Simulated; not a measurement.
# F6TiAg, PBE +U: a self-consistent calculation at fixed positions

Program: an electronic-structure code (development build), plane waves with its own PAW datasets. The cell is strained, with displaced atoms. It was generated, and needn't be a real material.

## Input

Lengths are in Å, energies in eV and positions fractional. Keys for the starting density, mixing and convergence are left out.

```yaml
crystal:
  lattice:
    - [5.095233, -0.052187, -0.005285]
    - [-2.475244, 4.515284, 0.01623]
    - [-0.098824, -2.95051, 4.781936]
  atoms:
    - { symbol: F, position: [0.536828, 0.419201, 0.731627] }
    - { symbol: F, position: [0.374974, 0.509556, 0.278486] }
    - { symbol: Ti, position: [0.522126, 0.989926, 0.495798], spin: 1.0 }
    - { symbol: F, position: [0.299071, 0.894303, 0.759623] }
    - { symbol: F, position: [0.725795, 0.098725, 0.27218] }
    - { symbol: F, position: [0.86944, 0.127209, 0.68964] }
    - { symbol: F, position: [0.140873, 0.876697, 0.281549] }
    - { symbol: Ag, position: [0.021617, 0.013025, 0.001358] }
kpoints:
  mp_grid: { grid: [4, 5, 4], shift: [0.5, 0.0, 0.0] }
magnetization:
  spin_polarized: true
scf:
  occupations: { method: fermi_dirac }
hamiltonian:
  pseudopotentials: { kind: paw }
  xc: pbe
  hubbard:
    projectors: all-electron-ortho-atomic
    sites: [{ species: Ti, l: d, u_eff: 6.75 }]
basis:
  ecutwfc: 420
```

## Result

- Free energy: -14937.5729 eV per cell, -1867.1966 eV per atom (its zero depends on the PAW datasets)
- Energy extrapolated to zero smearing: -14937.5162 eV per cell
- Valence electrons: 73
- k-points at the start of the run: 40
- Spin: collinear
- Total spin moment of the cell: about 1.0 μB

Electrons near each atom are the smooth valence density's integral over a sphere (radii in Å: F 0.96, Ti 1.40, Ag 1.40). The spheres may overlap, only waves up to 11 Å⁻¹ are summed, and the values aren't ionic charges. The spin moments are the program's own, from other spheres that don't overlap.

| Atom | Electrons | Spin moment, μB |
|---|---|---|
| F 1 | 6.68 | 0.07 |
| F 2 | 6.76 | 0.07 |
| Ti 3 | 12.68 | 0.00 |
| F 4 | 6.72 | 0.10 |
| F 5 | 6.79 | 0.04 |
| F 6 | 6.81 | 0.02 |
| F 7 | 6.73 | 0.06 |
| Ag 8 | 17.91 | 0.53 |

Eigenvalues of the Hubbard occupation matrices (spin up; spin down):

- Ti 3 3d: 0.12 0.14 0.14 0.24 0.27; 0.12 0.14 0.15 0.24 0.27

Long-wave Fourier components of the smooth valence density, as the integral over the cell of the density times exp(-iG·r), in electrons:

| h k l | d, Å | Re | Im |
|---|---|---|---|
| 0 0 1 | 4.791 | 0.57 | -0.58 |
| 0 1 -1 | 4.271 | 0.79 | 0.20 |
| 1 -1 0 | 4.244 | 4.96 | 2.26 |
| 1 0 0 | 4.239 | 1.20 | -3.93 |
| 0 1 0 | 3.828 | 29.3 | -3.10 |
| 1 0 -1 | 3.786 | 23.9 | -1.88 |
| 1 -1 1 | 3.738 | 26.0 | -4.53 |
| 1 -1 -1 | 2.810 | 13.7 | -3.94 |
| 0 1 -2 | 2.789 | 17.7 | 0.67 |
| 1 0 1 | 2.788 | 15.3 | -5.75 |
| 1 1 -1 | 2.587 | 2.53 | -4.94 |
| 1 -2 1 | 2.574 | 6.15 | -0.18 |
| 2 -1 0 | 2.547 | 1.83 | -3.77 |
| 0 1 1 | 2.434 | 7.17 | 0.15 |

This state isn't known to be the ground state.
